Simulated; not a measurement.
# MoO2, a composed functional: a self-consistent calculation at fixed positions

Program: an electronic-structure code (development build), plane waves with its own PAW datasets. The cell is a known structure type with other elements put in, then strained and with its atoms displaced. It was generated, and needn't be a real material.

## Input

Lengths are in Å, energies in eV and positions fractional. Keys for the starting density, mixing and convergence are left out.

```yaml
crystal:
  lattice:
    - [-0.009471, 2.554741, 2.566803]
    - [2.564663, -0.003889, 2.56122]
    - [2.576039, 2.560535, -0.015265]
  atoms:
    - { symbol: Mo, position: [0.026767, 0.005626, 0.988036], spin: 2.0 }
    - { symbol: O, position: [0.260925, 0.190569, 0.268185] }
    - { symbol: O, position: [0.743306, 0.795011, 0.694281] }
kpoints:
  mp_grid: { grid: [6, 6, 6], shift: [0, 0, 0] }
magnetization:
  spin_polarized: true
scf:
  occupations: { method: fermi_dirac, width: 0.0725 }
hamiltonian:
  pseudopotentials: { kind: paw }
  xc: { exchange: pbesol, correlation: pbesol, exx: { coeff: 0.107 } }
basis:
  ecutwfc: 420
```

## Result

- Free energy: -6027.7088 eV per cell, -2009.2363 eV per atom (its zero depends on the PAW datasets)
- Energy extrapolated to zero smearing: -6027.7088 eV per cell
- Valence electrons: 26
- k-points at the start of the run: 112
- Spin: collinear
- Total spin moment of the cell: about 2.0 μB

Electrons near each atom are the smooth valence density's integral over a sphere (radii in Å: Mo 1.40, O 0.95). The spheres may overlap, only waves up to 11 Å⁻¹ are summed, and the values aren't ionic charges. The spin moments are the program's own, from other spheres that don't overlap.

| Atom | Electrons | Spin moment, μB |
|---|---|---|
| Mo 1 | 12.44 | 1.22 |
| O 2 | 5.67 | 0.00 |
| O 3 | 5.67 | 0.00 |

Long-wave Fourier components of the smooth valence density, as the integral over the cell of the density times exp(-iG·r), in electrons:

| h k l | d, Å | Re | Im |
|---|---|---|---|
| 0 0 1 | 2.979 | 5.45 | 0.33 |
| 1 0 0 | 2.970 | 6.88 | -1.23 |
| 0 1 0 | 2.961 | 10.3 | -0.13 |
| 1 1 1 | 2.955 | 7.01 | -0.99 |
| 0 1 1 | 2.575 | -1.45 | -1.05 |
| 1 1 0 | 2.572 | -1.42 | -1.56 |
| 1 0 1 | 2.560 | -1.25 | -1.40 |
| 1 0 -1 | 1.827 | 8.64 | -1.55 |
| 0 1 -1 | 1.817 | 7.99 | -0.72 |
| 1 1 2 | 1.816 | 8.49 | 1.15 |
| 1 -1 0 | 1.815 | 8.37 | -0.76 |
| 1 2 1 | 1.812 | 8.26 | 0.34 |
| 2 1 1 | 1.811 | 8.52 | -0.35 |
| 0 1 2 | 1.556 | 2.94 | 0.42 |

This state isn't known to be the ground state.
